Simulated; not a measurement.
# FeF6Rb2K, a composed functional: a self-consistent calculation at fixed positions

Program: an electronic-structure code (development build), plane waves with its own PAW datasets. The cell is a slab in vacuum. It was generated, and needn't be a real material.

## Input

Lengths are in Å, energies in eV and positions fractional. Keys for the starting density, mixing and convergence are left out.

```yaml
crystal:
  lattice:
    - [6.234776, 0.0, 0.0]
    - [2.99964, 5.5637, 0.0]
    - [0.0, 0.0, 20.87762097]
  atoms:
    - { symbol: Fe, position: [0.207525, 0.196721, 0.52922494] }
    - { symbol: F, position: [0.356041, 0.344532, 0.47877808] }
    - { symbol: F, position: [0.056823, 0.476634, 0.58291348] }
    - { symbol: F, position: [0.060519, 0.048531, 0.58324528] }
    - { symbol: F, position: [0.34519, 0.916406, 0.47585957] }
    - { symbol: F, position: [0.493721, 0.046982, 0.5838611] }
    - { symbol: F, position: [0.918526, 0.341806, 0.47938461] }
    - { symbol: Rb, position: [0.532318, 0.517722, 0.59286549] }
    - { symbol: Rb, position: [0.876558, 0.862576, 0.4688785] }
    - { symbol: K, position: [0.54434, 0.53507, 0.40713451] }
kpoints:
  mp_grid: { grid: [4, 3, 1], shift: [0.5, 0.0, 0.0] }
magnetization:
  spin_polarized: false
scf:
  occupations: { method: fermi_dirac }
  lower_state_search: "off"
hamiltonian:
  pseudopotentials: { kind: paw }
  xc: { exchange: r2scan, correlation: pbe }
efield:
  axis: 3
  dipole_correction: true
basis:
  ecutwfc: 500
```

## Result

- Free energy: -17448.7324 eV per cell, -1744.8732 eV per atom (its zero depends on the PAW datasets)
- Energy extrapolated to zero smearing: -17448.5799 eV per cell
- Valence electrons: 85
- k-points at the start of the run: 6
- Spin: not polarised

Electrons near each atom are the smooth valence density's integral over a sphere (radii in Å: Fe 1.40, F 0.96, Rb 1.40, K 1.40). The spheres may overlap, only waves up to 11 Å⁻¹ are summed, and the values aren't ionic charges.

| Atom | Electrons |
|---|---|
| Fe 1 | 16.33 |
| F 2 | 6.75 |
| F 3 | 6.70 |
| F 4 | 6.69 |
| F 5 | 6.75 |
| F 6 | 6.70 |
| F 7 | 6.75 |
| Rb 8 | 7.44 |
| Rb 9 | 7.44 |
| K 10 | 7.85 |

Long-wave Fourier components of the smooth valence density, as its integral over the cell times exp(-iG·r), in electrons:

| h k l | d, Å | Re | Im |
|---|---|---|---|
| 0 0 1 | 20.878 | -77.9 | 9.01 |
| 0 0 2 | 10.439 | 59.1 | -14.9 |
| 0 0 3 | 6.959 | -35.0 | 15.6 |
| 0 1 0 | 5.564 | -0.11 | -18.5 |
| 1 0 0 | 5.488 | -1.21 | -18.0 |
| 1 1 0 | 5.390 | -10.1 | -14.8 |
| 0 1 1 | 5.376 | 4.16 | 21.4 |
| 0 1 -1 | 5.376 | -6.43 | 14.6 |
| 1 0 1 | 5.308 | 4.92 | 20.8 |
| 1 0 -1 | 5.308 | -5.17 | 14.5 |
| 0 0 4 | 5.219 | 12.5 | -10.8 |
| 1 1 1 | 5.219 | 12.3 | 8.15 |
| 1 1 -1 | 5.219 | 9.41 | 19.0 |
| 0 1 2 | 4.910 | -5.27 | -22.2 |

This state isn't known to be the ground state.
